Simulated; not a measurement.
# RuCl2O2H4, PBE: a self-consistent calculation at fixed positions

Program: an electronic-structure code (development build), plane waves with its own PAW datasets. The cell is a known structure type with other elements put in, at an estimated volume. It was generated, and needn't be a real material.

## Input

Lengths are in Å, energies in eV and positions fractional. Keys for the starting density, mixing and convergence are left out.

```yaml
crystal:
  lattice:
    - [3.686477, 4.265716, 0.0]
    - [3.686477, -4.265716, 0.0]
    - [0.567046, 0.0, -3.596443]
  atoms:
    - { symbol: Ru, position: [0.0, 0.0, 0.0] }
    - { symbol: Cl, position: [0.2441, 0.2441, 0.4297] }
    - { symbol: Cl, position: [0.7559, 0.7559, 0.5703] }
    - { symbol: O, position: [0.2363, 0.7637, 0.0] }
    - { symbol: O, position: [0.7637, 0.2363, 0.0] }
    - { symbol: H, position: [0.390414, 0.770499, 0.852232] }
    - { symbol: H, position: [0.229501, 0.609586, 0.147768] }
    - { symbol: H, position: [0.609586, 0.229501, 0.147768] }
    - { symbol: H, position: [0.770499, 0.390414, 0.852232] }
kpoints:
  mp_grid: { grid: [3, 3, 5], shift: [0.5, 0.5, 0.0] }
magnetization:
  spin_polarized: false
scf:
  occupations: { method: fermi_dirac }
  lower_state_search: "off"
hamiltonian:
  pseudopotentials: { kind: paw }
  xc: pbe
basis:
  ecutwfc: 420
```

## Result

- Free energy: -9237.1044 eV per cell, -1026.3449 eV per atom (its zero depends on the PAW datasets)
- Energy extrapolated to zero smearing: -9237.0777 eV per cell
- Valence electrons: 46
- k-points at the start of the run: 16
- Spin: not polarised

Electrons near each atom are the smooth valence density's integral over a sphere (radii in Å: Ru 1.40, Cl 1.28, O 0.95, H 0.66). The spheres may overlap, only waves up to 11 Å⁻¹ are summed, and the values aren't ionic charges.

| Atom | Electrons |
|---|---|
| Ru 1 | 15.08 |
| Cl 2 | 6.21 |
| Cl 3 | 6.21 |
| O 4 | 6.05 |
| O 5 | 6.05 |
| H 6 | 1.05 |
| H 7 | 1.05 |
| H 8 | 1.05 |
| H 9 | 1.05 |

Long-wave Fourier components of the smooth valence density, as its integral over the cell times exp(-iG·r), in electrons:

| h k l | d, Å | Re | Im |
|---|---|---|---|
| 0 1 0 | 5.539 | 14.0 | 0.00 |
| 1 0 0 | 5.539 | 14.0 | 0.00 |
| 1 -1 0 | 4.266 | 9.82 | 0.00 |
| 1 1 0 | 3.642 | 13.5 | 0.00 |
| 0 0 1 | 3.596 | 14.4 | 0.00 |
| 0 1 1 | 3.194 | 6.73 | 0.00 |
| 1 0 1 | 3.194 | 6.73 | 0.00 |
| 0 1 -1 | 2.865 | 12.5 | 0.00 |
| 1 0 -1 | 2.865 | 12.5 | 0.00 |
| 1 1 1 | 2.785 | 24.6 | 0.00 |
| 0 2 0 | 2.770 | -6.36 | 0.00 |
| 2 0 0 | 2.770 | -6.36 | 0.00 |
| 1 -1 1 | 2.750 | -5.81 | 0.00 |
| 1 -1 -1 | 2.750 | -5.81 | 0.00 |

This state isn't known to be the ground state.
